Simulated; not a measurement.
# Ag4Mo2Se4, PBE: a self-consistent calculation at fixed positions

Program: an electronic-structure code (development build), plane waves with its own PAW datasets. The cell is a known structure type with other elements put in, then strained and with its atoms displaced. It was generated, and needn't be a real material.

## Input

Lengths are in Å, energies in eV and positions fractional. Keys for the starting density, mixing and convergence are left out.

```yaml
crystal:
  lattice:
    - [3.943772, -0.009683, 0.019158]
    - [-0.01919, 7.738035, 0.010641]
    - [-1.861636, 0.013005, 6.205128]
  atoms:
    - { symbol: Ag, position: [0.615366, 0.134579, 0.391074] }
    - { symbol: Ag, position: [0.370128, 0.633712, 0.085829] }
    - { symbol: Ag, position: [0.373476, 0.854728, 0.60577] }
    - { symbol: Ag, position: [0.644121, 0.349624, 0.931363] }
    - { symbol: Mo, position: [0.060696, 0.995589, 0.996004] }
    - { symbol: Mo, position: [0.951097, 0.472504, 0.468185] }
    - { symbol: Se, position: [0.239301, 0.349463, 0.236363] }
    - { symbol: Se, position: [0.782822, 0.846615, 0.270138] }
    - { symbol: Se, position: [0.743971, 0.631992, 0.755323] }
    - { symbol: Se, position: [0.224096, 0.12661, 0.73846] }
kpoints:
  mp_grid: { grid: [5, 3, 3], shift: [0.5, 0.0, 0.0] }
magnetization:
  spin_polarized: false
scf:
  occupations: { method: fermi_dirac, width: 0.0262 }
  lower_state_search: "off"
hamiltonian:
  pseudopotentials: { kind: paw }
  xc: pbe
basis:
  ecutwfc: 420
```

## Result

- Free energy: -62143.9229 eV per cell, -6214.3923 eV per atom (its zero depends on the PAW datasets)
- Energy extrapolated to zero smearing: -62143.9101 eV per cell
- Valence electrons: 168
- k-points at the start of the run: 23
- Spin: not polarised

Electrons near each atom are the smooth valence density's integral over a sphere (radii in Å: Ag 1.40, Mo 1.40, Se 1.40). The spheres may overlap, only waves up to 11 Å⁻¹ are summed, and the values aren't ionic charges.

| Atom | Electrons |
|---|---|
| Ag 1 | 18.31 |
| Ag 2 | 18.21 |
| Ag 3 | 18.29 |
| Ag 4 | 18.19 |
| Mo 5 | 12.63 |
| Mo 6 | 12.51 |
| Se 7 | 15.51 |
| Se 8 | 15.23 |
| Se 9 | 15.28 |
| Se 10 | 15.50 |

Long-wave Fourier components of the smooth valence density, as its integral over the cell times exp(-iG·r), in electrons:

| h k l | d, Å | Re | Im |
|---|---|---|---|
| 0 1 0 | 7.738 | 0.71 | -1.70 |
| 0 0 1 | 6.214 | 2.59 | -3.84 |
| 0 1 1 | 4.852 | -19.3 | 2.44 |
| 0 1 -1 | 4.839 | -10.4 | -5.23 |
| 0 2 0 | 3.869 | -2.78 | 1.36 |
| 1 0 0 | 3.783 | -17.2 | -0.56 |
| 1 0 -1 | 3.734 | -3.15 | -4.15 |
| 1 -1 0 | 3.404 | 5.49 | -6.48 |
| 1 1 0 | 3.393 | -3.50 | -9.73 |
| 1 -1 -1 | 3.370 | -4.45 | -2.23 |
| 1 1 -1 | 3.356 | -9.37 | -3.19 |
| 0 2 1 | 3.288 | 16.1 | 0.77 |
| 0 2 -1 | 3.280 | -16.7 | -5.06 |
| 0 0 2 | 3.107 | -8.28 | 2.18 |

This state isn't known to be the ground state.
